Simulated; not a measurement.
# Ir6Mo2, PBEsol with spin-orbit coupling: a self-consistent calculation at fixed positions

Program: an electronic-structure code (development build), plane waves with its own PAW datasets. The cell matches entry 1523680 of the Crystallography Open Database, at 0.973 times its volume per atom.

## Input

Lengths are in Å, energies in eV and positions fractional. Keys for the starting density, mixing and convergence are left out.

```yaml
crystal:
  lattice:
    - [2.718365, 4.708345, 0.0]
    - [-2.718365, 4.708345, 0.0]
    - [0.0, 0.0, 4.344827]
  atoms:
    - { symbol: Ir, position: [0.833, 0.833, 0.25] }
    - { symbol: Ir, position: [0.167, 0.666, 0.75] }
    - { symbol: Ir, position: [0.334, 0.833, 0.25] }
    - { symbol: Ir, position: [0.167, 0.167, 0.75] }
    - { symbol: Ir, position: [0.833, 0.334, 0.25] }
    - { symbol: Ir, position: [0.666, 0.167, 0.75] }
    - { symbol: Mo, position: [0.3333, 0.3334, 0.25] }
    - { symbol: Mo, position: [0.6666, 0.6667, 0.75] }
kpoints:
  mp_grid: { grid: [4, 4, 4], shift: [0.0, 0.0, 0.5] }
magnetization:
  noncollinear: true
  spin_orbit: true
scf:
  occupations: { method: fermi_dirac }
hamiltonian:
  pseudopotentials: { kind: paw_fr }
  xc: pbesol
basis:
  ecutwfc: 420
```

## Result

- Free energy: -80781.7847 eV per cell, -10097.7231 eV per atom (its zero depends on the PAW datasets)
- Energy extrapolated to zero smearing: -80781.7163 eV per cell
- Valence electrons: 130
- k-points at the start of the run: 14
- Spin: spinor wavefunctions, with every site's spin moment under 0.01 μB

Electrons near each atom are the smooth valence density's integral over a sphere (radii in Å: Ir 1.40, Mo 1.40). The spheres may overlap, only waves up to 11 Å⁻¹ are summed, and the values aren't ionic charges.

| Atom | Electrons |
|---|---|
| Ir 1 | 16.35 |
| Ir 2 | 16.35 |
| Ir 3 | 16.35 |
| Ir 4 | 16.35 |
| Ir 5 | 16.35 |
| Ir 6 | 16.35 |
| Mo 7 | 13.03 |
| Mo 8 | 13.03 |

Long-wave Fourier components of the smooth valence density, as its integral over the cell times exp(-iG·r), in electrons:

| h k l | d, Å | Re | Im |
|---|---|---|---|
| 0 1 0 | 4.708 | 2.49 | 0.00 |
| 1 0 0 | 4.708 | 2.49 | 0.00 |
| 1 1 0 | 4.708 | 2.50 | 0.00 |
| 0 1 1 | 3.193 | 4.12 | 0.00 |
| 0 1 -1 | 3.193 | -4.12 | 0.00 |
| 1 0 1 | 3.193 | 4.12 | 0.00 |
| 1 0 -1 | 3.193 | -4.12 | 0.00 |
| 1 1 1 | 3.193 | -4.12 | 0.00 |
| 1 1 -1 | 3.193 | 4.12 | 0.00 |
| 1 -1 0 | 2.718 | -4.10 | 0.01 |
| 1 2 0 | 2.718 | -4.10 | 0.00 |
| 2 1 0 | 2.718 | -4.10 | 0.00 |
| 0 2 0 | 2.354 | -27.7 | 0.00 |
| 2 0 0 | 2.354 | -27.7 | 0.00 |

This state isn't known to be the ground state.
